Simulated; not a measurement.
# TaBi, a composed functional: a self-consistent calculation at fixed positions

Program: an electronic-structure code (development build), plane waves with its own PAW datasets. The cell is a known structure type with other elements put in, then strained and with its atoms displaced. It was generated, and needn't be a real material.

## Input

Lengths are in Å, energies in eV and positions fractional. Keys for the starting density, mixing and convergence are left out.

```yaml
crystal:
  lattice:
    - [3.425352, -0.015317, 0.035731]
    - [-0.015317, 3.49877, -0.042931]
    - [0.051117, -0.061419, 5.022507]
  atoms:
    - { symbol: Ta, position: [0.995605, 0.917157, 0.954176] }
    - { symbol: Bi, position: [0.446398, 0.530451, 0.486899] }
kpoints:
  mp_grid: { grid: [5, 5, 4], shift: [0.0, 0.0, 0.5] }
magnetization:
  spin_polarized: false
scf:
  occupations: { method: gaussian, width: 0.2953 }
  lower_state_search: "off"
hamiltonian:
  pseudopotentials: { kind: paw }
  xc: { exchange: { b88: 0.78, pbe: 0.22 }, correlation: lyp }
basis:
  ecutwfc: 420
```

## Result

- Free energy: -22361.2772 eV per cell, -11180.6386 eV per atom (its zero depends on the PAW datasets)
- Energy extrapolated to zero smearing: -22361.2187 eV per cell
- Valence electrons: 28
- k-points at the start of the run: 50
- Spin: not polarised

Electrons near each atom are the smooth valence density's integral over a sphere (radii in Å: Ta 1.40, Bi 1.40). The spheres may overlap, only waves up to 11 Å⁻¹ are summed, and the values aren't ionic charges.

| Atom | Electrons |
|---|---|
| Ta 1 | 10.76 |
| Bi 2 | 12.81 |

Long-wave Fourier components of the smooth valence density, as its integral over the cell times exp(-iG·r), in electrons:

| h k l | d, Å | Re | Im |
|---|---|---|---|
| 0 0 1 | 5.021 | -2.08 | 1.88 |
| 0 1 0 | 3.498 | -2.44 | 5.56 |
| 1 0 0 | 3.425 | -1.08 | -2.79 |
| 0 1 -1 | 2.903 | 13.4 | -0.64 |
| 1 0 1 | 2.857 | 12.6 | 4.96 |
| 0 1 1 | 2.838 | 11.5 | 3.59 |
| 1 0 -1 | 2.803 | 12.8 | 0.27 |
| 0 0 2 | 2.510 | 10.6 | 3.88 |
| 1 -1 0 | 2.458 | 9.56 | 0.73 |
| 1 1 0 | 2.437 | 10.1 | 3.41 |
| 1 -1 1 | 2.236 | -0.25 | -3.89 |
| 1 1 -1 | 2.194 | -1.21 | 0.71 |
| 1 1 1 | 2.190 | -2.29 | 1.84 |
| 1 -1 -1 | 2.180 | -1.75 | -4.98 |

This state isn't known to be the ground state.
